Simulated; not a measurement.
# Al2LiPd, a composed functional: a self-consistent calculation at fixed positions

Program: an electronic-structure code (development build), plane waves with its own PAW datasets. The cell is strained, with displaced atoms. It was generated, and needn't be a real material.

## Input

Lengths are in Å, energies in eV and positions fractional. Keys for the starting density, mixing and convergence are left out.

```yaml
crystal:
  lattice:
    - [0.016669, 2.949047, 2.954814]
    - [2.986263, -0.006712, 2.978195]
    - [3.017256, 3.003421, -0.037705]
  atoms:
    - { symbol: Al, position: [0.258687, 0.242476, 0.247752] }
    - { symbol: Al, position: [0.733712, 0.761518, 0.765958] }
    - { symbol: Li, position: [0.02041, 0.994639, 0.990791] }
    - { symbol: Pd, position: [0.49364, 0.500248, 0.516332] }
kpoints:
  mp_grid: { grid: [5, 5, 5], shift: [0.0, 0.5, 0.0] }
magnetization:
  spin_polarized: false
scf:
  occupations: { method: fermi_dirac }
  lower_state_search: "off"
hamiltonian:
  pseudopotentials: { kind: paw }
  xc: { exchange: { rpbe: 0.33, pbe: 0.67 }, correlation: pbe }
basis:
  ecutwfc: 420
```

## Result

- Free energy: -8259.6131 eV per cell, -2064.9033 eV per atom (its zero depends on the PAW datasets)
- Energy extrapolated to zero smearing: -8259.6008 eV per cell
- Valence electrons: 27
- k-points at the start of the run: 63
- Spin: not polarised

Electrons near each atom are the smooth valence density's integral over a sphere (radii in Å: Al 1.40, Li 1.40, Pd 1.40). The spheres may overlap, only waves up to 11 Å⁻¹ are summed, and the values aren't ionic charges.

| Atom | Electrons |
|---|---|
| Al 1 | 2.32 |
| Al 2 | 2.32 |
| Li 3 | 3.28 |
| Pd 4 | 17.64 |

Long-wave Fourier components of the smooth valence density, as its integral over the cell times exp(-iG·r), in electrons:

| h k l | d, Å | Re | Im |
|---|---|---|---|
| 0 0 1 | 3.495 | -10.7 | 1.46 |
| 0 1 0 | 3.447 | -10.7 | 0.09 |
| 1 1 1 | 3.437 | -10.8 | 0.75 |
| 1 0 0 | 3.412 | -10.9 | -0.79 |
| 0 1 1 | 2.993 | 12.4 | -0.98 |
| 1 1 0 | 2.985 | 12.5 | 0.25 |
| 1 0 1 | 2.979 | 12.5 | -0.85 |
| 0 1 -1 | 2.130 | 9.28 | 0.76 |
| 1 1 2 | 2.128 | 9.22 | -1.28 |
| 1 0 -1 | 2.118 | 9.15 | 0.83 |
| 1 2 1 | 2.109 | 9.17 | -0.51 |
| 1 -1 0 | 2.095 | 9.07 | 0.07 |
| 2 1 1 | 2.087 | 9.04 | -0.43 |
| 0 1 2 | 1.817 | -4.65 | 1.48 |

This state isn't known to be the ground state.
